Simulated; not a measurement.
# F6Fe2, r2SCAN +U: a self-consistent calculation at fixed positions

Program: an electronic-structure code (development build), plane waves with its own PAW datasets. The cell is a known structure type with other elements put in, at an estimated volume. It was generated, and needn't be a real material.

## Input

Lengths are in Å, energies in eV and positions fractional. Keys for the starting density, mixing and convergence are left out.

```yaml
crystal:
  lattice:
    - [5.48728, 0.0, 0.0]
    - [-2.317974, 4.479484, 0.0]
    - [-2.317974, 1.640005, 4.168474]
  atoms:
    - { symbol: F, position: [0.75, 0.62, 0.25] }
    - { symbol: F, position: [0.75, 0.88, 0.62] }
    - { symbol: F, position: [0.75, 0.25, 0.88] }
    - { symbol: F, position: [0.25, 0.38, 0.75] }
    - { symbol: F, position: [0.25, 0.12, 0.38] }
    - { symbol: F, position: [0.25, 0.75, 0.12] }
    - { symbol: Fe, position: [0.0, 0.0, 0.0], spin: 4.0 }
    - { symbol: Fe, position: [0.5, 0.5, 0.5], spin: -4.0 }
kpoints:
  mp_grid: { grid: [4, 4, 4], shift: [0.5, 0.0, 0.0] }
magnetization:
  spin_polarized: true
scf:
  occupations: { method: cold, width: 0.0629 }
hamiltonian:
  pseudopotentials: { kind: paw }
  xc: r2scan
  hubbard: { projectors: atomic, sites: [{ species: Fe, l: d, u_eff: 3.93 }] }
basis:
  ecutwfc: 500
```

## Result

- Free energy: -13830.7209 eV per cell, -1728.8401 eV per atom (its zero depends on the PAW datasets)
- Energy extrapolated to zero smearing: -13830.7209 eV per cell
- Valence electrons: 74
- k-points at the start of the run: 32 (the crystal's symmetry wasn't imposed)
- Spin: collinear
- Total spin moment of the cell: about 0.0 μB

Electrons near each atom are the smooth valence density's integral over a sphere (radii in Å: F 0.96, Fe 1.40). The spheres may overlap, only waves up to 11 Å⁻¹ are summed, and the values aren't ionic charges. The spin moments are the program's own, from other spheres that don't overlap.

| Atom | Electrons | Spin moment, μB |
|---|---|---|
| F 1 | 6.76 | 0.00 |
| F 2 | 6.76 | 0.00 |
| F 3 | 6.76 | 0.00 |
| F 4 | 6.76 | 0.00 |
| F 5 | 6.76 | 0.00 |
| F 6 | 6.76 | 0.00 |
| Fe 7 | 15.48 | 4.15 |
| Fe 8 | 15.48 | -4.15 |

Long-wave Fourier components of the smooth valence density, as its integral over the cell times exp(-iG·r), in electrons:

| h k l | d, Å | Re | Im |
|---|---|---|---|
| 0 1 1 | 3.702 | 28.5 | 0.00 |
| 1 0 -1 | 3.702 | 28.5 | 0.00 |
| 1 -1 0 | 3.702 | 28.5 | 0.00 |
| 1 0 1 | 2.726 | 17.0 | 0.00 |
| 1 1 0 | 2.726 | 17.0 | 0.00 |
| 2 -1 -1 | 2.726 | 17.0 | 0.00 |
| 0 1 -1 | 2.522 | 5.80 | 0.00 |
| 1 -1 -2 | 2.522 | 5.80 | 0.00 |
| 1 -2 -1 | 2.522 | 5.80 | 0.00 |
| 2 0 0 | 2.325 | -8.97 | 0.00 |
| 1 -1 1 | 2.217 | -21.8 | 0.00 |
| 0 1 2 | 2.217 | 21.8 | 0.00 |
| 1 1 -1 | 2.217 | 21.8 | 0.00 |
| 0 2 1 | 2.217 | -21.8 | 0.00 |

This state isn't known to be the ground state.
